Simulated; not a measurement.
# As2Cd2CaSbRhMn, a composed functional: a self-consistent calculation at fixed positions

Program: an electronic-structure code (development build), plane waves with its own PAW datasets. The cell is a stack of two films. It was generated, and needn't be a real material.

## Input

Lengths are in Å, energies in eV and positions fractional. Keys for the starting density, mixing and convergence are left out.

```yaml
crystal:
  lattice:
    - [4.430324, 0.012968, 0.048718]
    - [0.019785, 6.792525, -0.036784]
    - [0.080704, -0.039937, 7.52334]
  atoms:
    - { symbol: As, position: [0.250357, 0.437316, 0.279499] }
    - { symbol: As, position: [0.735779, 0.965351, 0.462994] }
    - { symbol: Cd, position: [0.256196, 0.851853, 0.28965] }
    - { symbol: Cd, position: [0.737693, 0.562642, 0.475614] }
    - { symbol: Ca, position: [0.774561, 0.205224, 0.084293] }
    - { symbol: Sb, position: [0.342965, 0.394211, 0.766677] }
    - { symbol: Rh, position: [0.856094, 0.658914, 0.77603] }
    - { symbol: Mn, position: [0.362104, 0.886137, 0.785965] }
kpoints:
  mp_grid: { grid: [4, 3, 3], shift: [0.5, 0.5, 0.0] }
magnetization:
  spin_polarized: false
scf:
  occupations: { method: fermi_dirac, width: 0.0207 }
  lower_state_search: "off"
hamiltonian:
  pseudopotentials: { kind: paw }
  xc: { exchange: { rpbe: 0.53, slater: 0.47 }, correlation: lda }
basis:
  ecutwfc: 420
```

## Result

- Free energy: -44646.5909 eV per cell, -5580.8239 eV per atom (its zero depends on the PAW datasets)
- Energy extrapolated to zero smearing: -44646.5816 eV per cell
- Valence electrons: 127
- k-points at the start of the run: 18
- Spin: not polarised

Electrons near each atom are the smooth valence density's integral over a sphere (radii in Å: As 1.40, Cd 1.40, Ca 1.40, Sb 1.40, Rh 1.40, Mn 1.40). The spheres may overlap, only waves up to 11 Å⁻¹ are summed, and the values aren't ionic charges.

| Atom | Electrons |
|---|---|
| As 1 | 13.92 |
| As 2 | 13.91 |
| Cd 3 | 18.73 |
| Cd 4 | 18.89 |
| Ca 5 | 8.33 |
| Sb 6 | 12.97 |
| Rh 7 | 16.12 |
| Mn 8 | 13.91 |

Long-wave Fourier components of the smooth valence density, as its integral over the cell times exp(-iG·r), in electrons:

| h k l | d, Å | Re | Im |
|---|---|---|---|
| 0 0 1 | 7.522 | -24.4 | 0.41 |
| 0 1 0 | 6.792 | -11.3 | 25.0 |
| 0 1 -1 | 5.068 | 11.2 | -7.48 |
| 0 1 1 | 5.014 | -1.61 | -22.2 |
| 1 0 0 | 4.429 | -7.86 | -1.29 |
| 1 0 1 | 3.854 | -8.36 | -21.2 |
| 1 0 -1 | 3.781 | 12.5 | -11.2 |
| 0 0 2 | 3.761 | -28.7 | 26.8 |
| 1 1 0 | 3.720 | -7.47 | -1.94 |
| 1 -1 0 | 3.700 | -3.27 | -7.87 |
| 0 2 0 | 3.396 | 17.3 | 22.4 |
| 1 -1 1 | 3.352 | 1.94 | 13.8 |
| 1 1 1 | 3.351 | 10.6 | -17.2 |
| 1 1 -1 | 3.319 | 6.94 | 23.7 |

This state isn't known to be the ground state.
